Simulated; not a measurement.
# K4Ag2As2, r2SCAN: a self-consistent calculation at fixed positions

Program: an electronic-structure code (development build), plane waves with its own PAW datasets. The cell is strained, with displaced atoms. It was generated, and needn't be a real material.

## Input

Lengths are in Å, energies in eV and positions fractional. Keys for the starting density, mixing and convergence are left out.

```yaml
crystal:
  lattice:
    - [5.386506, 3.925881, 0.091653]
    - [5.369225, -3.904018, 0.060906]
    - [-0.091657, -0.02337, -6.001531]
  atoms:
    - { symbol: K, position: [0.690678, 0.982926, 0.742852] }
    - { symbol: K, position: [0.306668, 0.021742, 0.242413] }
    - { symbol: K, position: [0.952925, 0.674054, 0.240688] }
    - { symbol: K, position: [0.031171, 0.31942, 0.746247] }
    - { symbol: Ag, position: [0.525107, 0.491429, 0.973229] }
    - { symbol: Ag, position: [0.521457, 0.50334, 0.514937] }
    - { symbol: As, position: [0.251693, 0.743333, 0.749112] }
    - { symbol: As, position: [0.761904, 0.223273, 0.249308] }
kpoints:
  mp_grid: { grid: [3, 3, 3], shift: [0.0, 0.0, 0.0] }
magnetization:
  spin_polarized: false
scf:
  occupations: { method: fermi_dirac }
  lower_state_search: "off"
hamiltonian:
  pseudopotentials: { kind: paw }
  xc: r2scan
basis:
  ecutwfc: 500
```

## Result

- Free energy: -31110.5829 eV per cell, -3888.8229 eV per atom (its zero depends on the PAW datasets)
- Energy extrapolated to zero smearing: -31110.5826 eV per cell
- Valence electrons: 104
- k-points at the start of the run: 14
- Spin: not polarised

Electrons near each atom are the smooth valence density's integral over a sphere (radii in Å: K 1.40, Ag 1.40, As 1.40). The spheres may overlap, only waves up to 11 Å⁻¹ are summed, and the values aren't ionic charges.

| Atom | Electrons |
|---|---|
| K 1 | 7.83 |
| K 2 | 7.82 |
| K 3 | 7.82 |
| K 4 | 7.83 |
| Ag 5 | 18.15 |
| Ag 6 | 18.14 |
| As 7 | 14.12 |
| As 8 | 14.04 |

Long-wave Fourier components of the smooth valence density, as the integral over the cell of the density times exp(-iG·r), in electrons:

| h k l | d, Å | Re | Im |
|---|---|---|---|
| 1 0 0 | 6.342 | -23.9 | 5.69 |
| 0 1 0 | 6.317 | -24.3 | -0.76 |
| 0 0 1 | 6.000 | 0.09 | 4.43 |
| 1 1 0 | 5.376 | 43.6 | -3.28 |
| 1 0 -1 | 4.410 | -14.8 | 5.05 |
| 0 1 -1 | 4.374 | 14.5 | 5.54 |
| 0 1 1 | 4.326 | -14.3 | -7.24 |
| 1 0 1 | 4.308 | 15.5 | -4.95 |
| 1 1 -1 | 4.064 | 0.07 | -4.01 |
| 1 1 1 | 3.946 | -0.54 | 5.25 |
| 1 -1 0 | 3.915 | 0.23 | -1.48 |
| 1 -1 -1 | 3.290 | 18.1 | -4.77 |
| 1 -1 1 | 3.267 | -18.7 | 0.41 |
| 2 1 0 | 3.264 | -41.4 | 6.19 |

This state isn't known to be the ground state.
